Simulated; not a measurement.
# Bi2ClO4LuCuZr2Sb3, r2SCAN: a self-consistent calculation at fixed positions

Program: an electronic-structure code (development build), plane waves with its own PAW datasets. The cell is a stack of two films. It was generated, and needn't be a real material.

## Input

Lengths are in Å, energies in eV and positions fractional. Keys for the starting density, mixing and convergence are left out.

```yaml
crystal:
  lattice:
    - [3.966586, 0.059972, -0.101308]
    - [-0.139896, -9.167987, -0.048022]
    - [-0.221864, 0.045084, 8.724795]
  atoms:
    - { symbol: Bi, position: [0.786229, 0.515967, 0.120969] }
    - { symbol: Bi, position: [0.802535, 0.040389, 0.115905] }
    - { symbol: Cl, position: [0.306408, 0.282411, 0.346824] }
    - { symbol: O, position: [0.814345, 0.642274, 0.340458] }
    - { symbol: O, position: [0.294154, 0.639503, 0.109041] }
    - { symbol: O, position: [0.796903, 0.92517, 0.327601] }
    - { symbol: O, position: [0.300368, 0.914815, 0.108279] }
    - { symbol: Lu, position: [0.322113, 0.782635, 0.325425] }
    - { symbol: Cu, position: [0.484739, 0.83387, 0.823389] }
    - { symbol: Zr, position: [0.464413, 0.576509, 0.589201] }
    - { symbol: Zr, position: [0.975888, 0.108047, 0.816646] }
    - { symbol: Sb, position: [0.969595, 0.84515, 0.577755] }
    - { symbol: Sb, position: [0.462454, 0.233393, 0.574001] }
    - { symbol: Sb, position: [0.966809, 0.452631, 0.816808] }
kpoints:
  mp_grid: { grid: [5, 2, 2], shift: [0.0, 0.0, 0.5] }
magnetization:
  spin_polarized: false
scf:
  occupations: { method: fermi_dirac, width: 0.0187 }
  lower_state_search: "off"
hamiltonian:
  pseudopotentials: { kind: paw }
  xc: r2scan
basis:
  ecutwfc: 500
```

## Result

- Free energy: -77439.8778 eV per cell, -5531.4198 eV per atom (its zero depends on the PAW datasets)
- Energy extrapolated to zero smearing: -77439.8738 eV per cell
- Valence electrons: 174
- k-points at the start of the run: 10
- Spin: not polarised

Electrons near each atom are the smooth valence density's integral over a sphere (radii in Å: Bi 1.40, Cl 1.28, O 0.95, Lu 1.40, Cu 1.40, Zr 1.40, Sb 1.40). The spheres may overlap, only waves up to 11 Å⁻¹ are summed, and the values aren't ionic charges.

| Atom | Electrons |
|---|---|
| Bi 1 | 12.73 |
| Bi 2 | 12.82 |
| Cl 3 | 6.43 |
| O 4 | 5.65 |
| O 5 | 5.62 |
| O 6 | 5.68 |
| O 7 | 5.62 |
| Lu 8 | 23.05 |
| Cu 9 | 18.10 |
| Zr 10 | 9.83 |
| Zr 11 | 9.83 |
| Sb 12 | 13.15 |
| Sb 13 | 13.35 |
| Sb 14 | 13.14 |

Long-wave Fourier components of the smooth valence density, as its integral over the cell times exp(-iG·r), in electrons:

| h k l | d, Å | Re | Im |
|---|---|---|---|
| 0 1 0 | 9.164 | 10.0 | 37.2 |
| 0 0 1 | 8.716 | -6.79 | -4.52 |
| 0 1 -1 | 6.353 | -17.1 | -3.36 |
| 0 1 1 | 6.279 | 18.7 | -6.98 |
| 0 2 0 | 4.582 | -7.54 | 15.8 |
| 0 0 2 | 4.358 | -21.5 | 0.60 |
| 0 2 -1 | 4.075 | 44.1 | -8.07 |
| 0 2 1 | 4.037 | 26.4 | -2.61 |
| 1 0 0 | 3.961 | -9.47 | -3.28 |
| 0 1 -2 | 3.953 | 12.1 | -20.2 |
| 0 1 2 | 3.918 | -18.3 | -8.59 |
| 1 0 -1 | 3.678 | 15.2 | 11.6 |
| 1 -1 0 | 3.678 | -16.2 | 10.4 |
| 1 1 0 | 3.596 | 11.7 | -15.2 |

This state isn't known to be the ground state.
